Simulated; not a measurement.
# B3HfCa4N6, LDA: a self-consistent calculation at fixed positions

Program: an electronic-structure code (development build), plane waves with its own PAW datasets. The cell is a known structure type with other elements put in, at an estimated volume, with no exact symmetry. It was generated, and needn't be a real material.

## Input

Lengths are in Å, energies in eV and positions fractional. Keys for the starting density, mixing and convergence are left out.

```yaml
crystal:
  lattice:
    - [-3.51083805, 3.62913802, 3.56167433]
    - [3.53130162, -3.55259816, 3.50559805]
    - [3.48559414, 3.52735425, -3.48513447]
  atoms:
    - { symbol: B, position: [0.003501, 0.523383, 0.529613] }
    - { symbol: B, position: [0.508547, 0.013163, 0.498316] }
    - { symbol: B, position: [0.485921, 0.469138, 0.970432] }
    - { symbol: Hf, position: [0.982212, 0.976771, 0.984982] }
    - { symbol: Ca, position: [0.523962, 0.52724, 0.517966] }
    - { symbol: Ca, position: [0.485023, 0.96199, 0.993268] }
    - { symbol: Ca, position: [0.025504, 0.025799, 0.501782] }
    - { symbol: Ca, position: [0.969159, 0.490592, 0.990108] }
    - { symbol: "N", position: [0.984491, 0.354646, 0.344759] }
    - { symbol: "N", position: [0.283096, 0.969571, 0.284262] }
    - { symbol: "N", position: [0.026593, 0.705443, 0.716004] }
    - { symbol: "N", position: [0.715567, 0.000925, 0.714425] }
    - { symbol: "N", position: [0.314143, 0.322709, 0.023886] }
    - { symbol: "N", position: [0.706714, 0.708248, 0.023353] }
kpoints:
  mp_grid: { grid: [4, 4, 4], shift: [0.5, 0.5, 0.0] }
magnetization:
  spin_polarized: false
scf:
  occupations: { method: fermi_dirac }
  lower_state_search: "off"
hamiltonian:
  pseudopotentials: { kind: paw }
  xc: lda
basis:
  ecutwfc: 420
```

## Result

- Free energy: -25273.7861 eV per cell, -1805.2704 eV per atom (its zero depends on the PAW datasets)
- Energy extrapolated to zero smearing: -25273.7297 eV per cell
- Valence electrons: 105
- k-points at the start of the run: 32
- Spin: not polarised

Electrons near each atom are the smooth valence density's integral over a sphere (radii in Å: B 1.15, Hf 1.40, Ca 1.40, N 1.02). The spheres may overlap, only waves up to 11 Å⁻¹ are summed, and the values aren't ionic charges.

| Atom | Electrons |
|---|---|
| B 1 | 5.58 |
| B 2 | 3.49 |
| B 3 | 4.04 |
| Hf 4 | 24.76 |
| Ca 5 | 8.66 |
| Ca 6 | 8.69 |
| Ca 7 | 8.67 |
| Ca 8 | 8.71 |
| N 9 | 5.28 |
| N 10 | 5.05 |
| N 11 | 5.41 |
| N 12 | 5.03 |
| N 13 | 5.10 |
| N 14 | 5.10 |

Long-wave Fourier components of the smooth valence density, as its integral over the cell times exp(-iG·r), in electrons:

| h k l | d, Å | Re | Im |
|---|---|---|---|
| 1 0 0 | 5.083 | 23.8 | 2.92 |
| 1 -1 0 | 5.028 | 21.3 | -1.39 |
| 0 1 0 | 4.994 | 21.3 | 6.15 |
| 0 0 1 | 4.992 | 23.3 | 4.04 |
| 0 1 -1 | 4.974 | 22.8 | 3.33 |
| 1 0 -1 | 4.964 | 21.4 | 0.69 |
| 1 -1 1 | 3.578 | 7.40 | 0.74 |
| 1 1 -1 | 3.533 | 8.48 | 3.88 |
| 1 -1 -1 | 3.508 | 9.55 | -3.44 |
| 2 -1 0 | 2.931 | 3.32 | -0.99 |
| 1 0 1 | 2.922 | 4.99 | 4.34 |
| 1 1 0 | 2.910 | 6.98 | -0.18 |
| 2 0 -1 | 2.906 | 4.71 | 6.80 |
| 1 -2 1 | 2.894 | 3.78 | 1.36 |

This state isn't known to be the ground state.
